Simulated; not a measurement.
# In2Ca2O2, a composed functional: a self-consistent calculation at fixed positions

Program: an electronic-structure code (development build), plane waves with its own PAW datasets. The cell is a known structure type with other elements put in, then strained and with its atoms displaced. It was generated, and needn't be a real material.

## Input

Lengths are in Å, energies in eV and positions fractional. Keys for the starting density, mixing and convergence are left out.

```yaml
crystal:
  lattice:
    - [3.62731, -0.061308, -0.051594]
    - [-0.061308, 3.74799, -0.047946]
    - [-0.109229, -0.101505, 7.934599]
  atoms:
    - { symbol: In, position: [0.972192, 0.501602, 0.081764] }
    - { symbol: In, position: [0.511662, 0.010643, 0.91422] }
    - { symbol: Ca, position: [0.974515, 0.468138, 0.647916] }
    - { symbol: Ca, position: [0.521721, 0.006229, 0.354489] }
    - { symbol: O, position: [0.967355, 0.517379, 0.354711] }
    - { symbol: O, position: [0.501173, 0.984838, 0.658784] }
kpoints:
  mp_grid: { grid: [5, 5, 3], shift: [0.0, 0.5, 0.5] }
magnetization:
  spin_polarized: false
scf:
  occupations: { method: gaussian, width: 0.0899 }
  lower_state_search: "off"
hamiltonian:
  pseudopotentials: { kind: paw }
  xc: { exchange: r2scan, correlation: pbe }
basis:
  ecutwfc: 500
```

## Result

- Free energy: -16008.0069 eV per cell, -2668.0012 eV per atom (its zero depends on the PAW datasets)
- Energy extrapolated to zero smearing: -16008.0031 eV per cell
- Valence electrons: 58
- k-points at the start of the run: 38
- Spin: not polarised

Electrons near each atom are the smooth valence density's integral over a sphere (radii in Å: In 1.40, Ca 1.40, O 0.95). The spheres may overlap, only waves up to 11 Å⁻¹ are summed, and the values aren't ionic charges.

| Atom | Electrons |
|---|---|
| In 1 | 11.61 |
| In 2 | 11.71 |
| Ca 3 | 8.47 |
| Ca 4 | 8.45 |
| O 5 | 5.68 |
| O 6 | 5.71 |

Long-wave Fourier components of the smooth valence density, as its integral over the cell times exp(-iG·r), in electrons:

| h k l | d, Å | Re | Im |
|---|---|---|---|
| 0 0 1 | 7.930 | 3.10 | 0.61 |
| 0 0 2 | 3.965 | 2.27 | 0.58 |
| 0 1 0 | 3.745 | 0.09 | -1.02 |
| 1 0 0 | 3.625 | -0.22 | 5.16 |
| 0 1 -1 | 3.422 | -1.09 | -6.68 |
| 0 1 1 | 3.353 | 1.23 | 6.35 |
| 1 0 -1 | 3.333 | -1.20 | 6.38 |
| 1 0 1 | 3.262 | 0.83 | -6.23 |
| 0 1 -2 | 2.759 | -0.47 | -14.0 |
| 1 0 -2 | 2.714 | 0.94 | 13.8 |
| 0 1 2 | 2.688 | -1.25 | 13.4 |
| 1 -1 0 | 2.650 | -31.5 | -1.37 |
| 0 0 3 | 2.643 | 17.3 | -1.23 |
| 1 0 2 | 2.638 | 0.65 | -13.0 |

This state isn't known to be the ground state.
